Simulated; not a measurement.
# ZnTm, HSE06: a self-consistent calculation at fixed positions

Program: an electronic-structure code (development build), plane waves with its own PAW datasets. The cell is a known structure type with other elements put in, at an estimated volume. It was generated, and needn't be a real material.

## Input

Lengths are in Å, energies in eV and positions fractional. Keys for the starting density, mixing and convergence are left out.

```yaml
crystal:
  lattice:
    - [0.0, 2.775824, 2.775824]
    - [2.775824, 0.0, 2.775824]
    - [2.775824, 2.775824, 0.0]
  atoms:
    - { symbol: Zn, position: [0.0, 0.0, 0.0] }
    - { symbol: Tm, position: [0.5, 0.5, 0.5] }
kpoints:
  mp_grid: { grid: [3, 3, 3], shift: [0, 0, 0] }
magnetization:
  spin_polarized: false
scf:
  occupations: { method: methfessel_paxton, width: 0.0242 }
hamiltonian:
  pseudopotentials: { kind: paw }
  xc: hse06
basis:
  ecutwfc: 420
```

## Result

The hybrid ran on the mesh above. Its free energy and density were then corrected to a 6×6×6 mesh, by adding the change that a PBE run showed between the two meshes.

- Free energy: -16227.5465 eV per cell, -8113.7733 eV per atom (its zero depends on the PAW datasets)
- Valence electrons: 35
- Spin: not polarised

Electrons near each atom are the smooth valence density's integral over a sphere (radii in Å: Zn 1.40, Tm 1.40). The spheres may overlap, only waves up to 11 Å⁻¹ are summed, and the values aren't ionic charges.

| Atom | Electrons |
|---|---|
| Zn 1 | 11.42 |
| Tm 2 | 20.74 |

Long-wave Fourier components of the smooth valence density, as its integral over the cell times exp(-iG·r), in electrons:

| h k l | d, Å | Re | Im |
|---|---|---|---|
| 0 0 1 | 3.205 | -7.45 | 0.00 |
| 0 1 0 | 3.205 | -7.45 | 0.00 |
| 1 0 0 | 3.205 | -7.47 | 0.00 |
| 1 1 1 | 3.205 | -7.45 | 0.00 |
| 0 1 1 | 2.776 | 22.9 | 0.00 |
| 1 0 1 | 2.776 | 22.9 | 0.00 |
| 1 1 0 | 2.776 | 22.9 | 0.00 |
| 0 1 -1 | 1.963 | 17.7 | 0.00 |
| 1 0 -1 | 1.963 | 17.7 | 0.00 |
| 1 1 2 | 1.963 | 17.7 | 0.00 |
| 1 2 1 | 1.963 | 17.7 | 0.00 |
| 1 -1 0 | 1.963 | 17.7 | 0.00 |
| 2 1 1 | 1.963 | 17.7 | 0.00 |
| 1 1 -1 | 1.674 | -4.08 | 0.00 |

A later search on this cell and these settings reached a state 235 meV per atom lower, so the state above isn't the ground state.
